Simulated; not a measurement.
# HoSi2Ru3, PBE: a self-consistent calculation at fixed positions

Program: an electronic-structure code (development build), plane waves with its own PAW datasets. The cell is a known structure type with other elements put in, then strained and with its atoms displaced. It was generated, and needn't be a real material.

## Input

Lengths are in Å, energies in eV and positions fractional. Keys for the starting density, mixing and convergence are left out.

```yaml
crystal:
  lattice:
    - [2.998958, 5.16472, -1.0e-05]
    - [-2.992872, 5.161207, 0.01306]
    - [-0.007214, 0.004159, 3.308248]
  atoms:
    - { symbol: Ho, position: [0.07029, 0.984008, 0.04704] }
    - { symbol: Si, position: [0.333862, 0.324844, 0.039233] }
    - { symbol: Si, position: [0.689331, 0.627778, 0.911996] }
    - { symbol: Ru, position: [0.48175, 0.492017, 0.491775] }
    - { symbol: Ru, position: [0.509347, 0.961795, 0.519488] }
    - { symbol: Ru, position: [0.017907, 0.448962, 0.519799] }
kpoints:
  mp_grid: { grid: [4, 4, 5], shift: [0.0, 0.0, 0.0] }
magnetization:
  spin_polarized: false
scf:
  occupations: { method: fermi_dirac }
  lower_state_search: "off"
hamiltonian:
  pseudopotentials: { kind: paw }
  xc: pbe
basis:
  ecutwfc: 420
```

## Result

- Free energy: -30226.4823 eV per cell, -5037.7471 eV per atom (its zero depends on the PAW datasets)
- Energy extrapolated to zero smearing: -30226.0868 eV per cell
- Valence electrons: 77
- k-points at the start of the run: 42
- Spin: not polarised

Electrons near each atom are the smooth valence density's integral over a sphere (radii in Å: Ho 1.40, Si 1.40, Ru 1.40). The spheres may overlap, only waves up to 11 Å⁻¹ are summed, and the values aren't ionic charges.

| Atom | Electrons |
|---|---|
| Ho 1 | 18.91 |
| Si 2 | 4.22 |
| Si 3 | 4.42 |
| Ru 4 | 15.45 |
| Ru 5 | 15.36 |
| Ru 6 | 15.52 |

Long-wave Fourier components of the smooth valence density, as its integral over the cell times exp(-iG·r), in electrons:

| h k l | d, Å | Re | Im |
|---|---|---|---|
| 1 0 0 | 5.185 | 0.28 | -9.67 |
| 0 1 0 | 5.180 | 1.48 | -0.38 |
| 1 1 0 | 5.163 | 1.07 | -9.10 |
| 0 0 1 | 3.308 | -15.1 | -1.68 |
| 1 -1 0 | 2.996 | 5.14 | 0.11 |
| 2 1 0 | 2.986 | 2.21 | -12.0 |
| 1 2 0 | 2.983 | 5.15 | -4.04 |
| 0 1 1 | 2.795 | 20.1 | -1.37 |
| 1 0 -1 | 2.792 | 21.7 | -0.81 |
| 1 1 1 | 2.789 | 19.5 | -8.39 |
| 1 0 1 | 2.786 | 17.1 | -6.78 |
| 1 1 -1 | 2.782 | 19.6 | 4.25 |
| 0 1 -1 | 2.782 | 20.3 | 5.65 |
| 2 0 0 | 2.593 | 31.3 | -10.2 |

This state isn't known to be the ground state.
